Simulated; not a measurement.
# P8Pa6, PBEsol: a self-consistent calculation at fixed positions

Program: an electronic-structure code (development build), plane waves with its own PAW datasets. The cell is strained, with displaced atoms. It was generated, and needn't be a real material.

## Input

Lengths are in Å, energies in eV and positions fractional. Keys for the starting density, mixing and convergence are left out.

```yaml
crystal:
  lattice:
    - [-3.903482, 4.245811, 3.878386]
    - [4.159335, -4.2298, 4.118228]
    - [3.92446, 4.250778, -3.862375]
  atoms:
    - { symbol: P, position: [0.164114, 0.145172, 0.149134] }
    - { symbol: P, position: [0.820747, 0.49019, 0.005748] }
    - { symbol: P, position: [0.501037, 0.004607, 0.321055] }
    - { symbol: P, position: [0.00608, 0.822821, 0.494911] }
    - { symbol: P, position: [0.320709, 0.47697, 0.011015] }
    - { symbol: P, position: [0.667217, 0.647996, 0.655267] }
    - { symbol: P, position: [0.976959, 0.320128, 0.493806] }
    - { symbol: P, position: [0.51607, 0.002792, 0.846704] }
    - { symbol: Pa, position: [0.243374, 0.635727, 0.384229] }
    - { symbol: Pa, position: [0.370877, 0.253476, 0.62125] }
    - { symbol: Pa, position: [0.745234, 0.870799, 0.102179] }
    - { symbol: Pa, position: [0.145328, 0.75848, 0.86675] }
    - { symbol: Pa, position: [0.614853, 0.341695, 0.237536] }
    - { symbol: Pa, position: [0.893516, 0.127932, 0.751818] }
kpoints:
  mp_grid: { grid: [3, 3, 3], shift: [0.0, 0.0, 0.5] }
magnetization:
  spin_polarized: false
scf:
  occupations: { method: fermi_dirac }
  lower_state_search: "off"
hamiltonian:
  pseudopotentials: { kind: paw }
  xc: pbesol
basis:
  ecutwfc: 420
```

## Result

- Free energy: -86737.8148 eV per cell, -6195.5582 eV per atom (its zero depends on the PAW datasets)
- Energy extrapolated to zero smearing: -86737.5194 eV per cell
- Valence electrons: 118
- k-points at the start of the run: 14
- Spin: not polarised

Electrons near each atom are the smooth valence density's integral over a sphere (radii in Å: P 1.39, Pa 1.40). The spheres may overlap, only waves up to 11 Å⁻¹ are summed, and the values aren't ionic charges.

| Atom | Electrons |
|---|---|
| P 1 | 4.85 |
| P 2 | 4.75 |
| P 3 | 4.89 |
| P 4 | 4.85 |
| P 5 | 4.82 |
| P 6 | 4.77 |
| P 7 | 4.84 |
| P 8 | 4.99 |
| Pa 9 | 9.82 |
| Pa 10 | 9.77 |
| Pa 11 | 9.82 |
| Pa 12 | 9.83 |
| Pa 13 | 9.96 |
| Pa 14 | 9.84 |

Long-wave Fourier components of the smooth valence density, as the integral over the cell of the density times exp(-iG·r), in electrons:

| h k l | d, Å | Re | Im |
|---|---|---|---|
| 0 0 1 | 5.866 | 1.55 | 0.77 |
| 0 1 0 | 5.866 | 2.25 | -1.77 |
| 1 -1 0 | 5.838 | -1.72 | -1.05 |
| 1 0 0 | 5.829 | -0.28 | -1.45 |
| 0 1 -1 | 5.808 | 3.54 | -0.10 |
| 1 0 -1 | 5.504 | -2.57 | -0.01 |
| 1 -1 1 | 4.248 | -0.63 | 3.46 |
| 1 -1 -1 | 4.036 | 2.63 | -1.50 |
| 1 1 -1 | 3.992 | -3.55 | -1.23 |
| 1 0 1 | 3.451 | 3.73 | 14.0 |
| 1 -2 1 | 3.430 | -6.02 | -14.1 |
| 0 1 1 | 3.398 | 4.80 | 10.2 |
| 1 -2 0 | 3.383 | 5.09 | 12.5 |
| 1 1 0 | 3.378 | 5.72 | 11.7 |

This state isn't known to be the ground state.
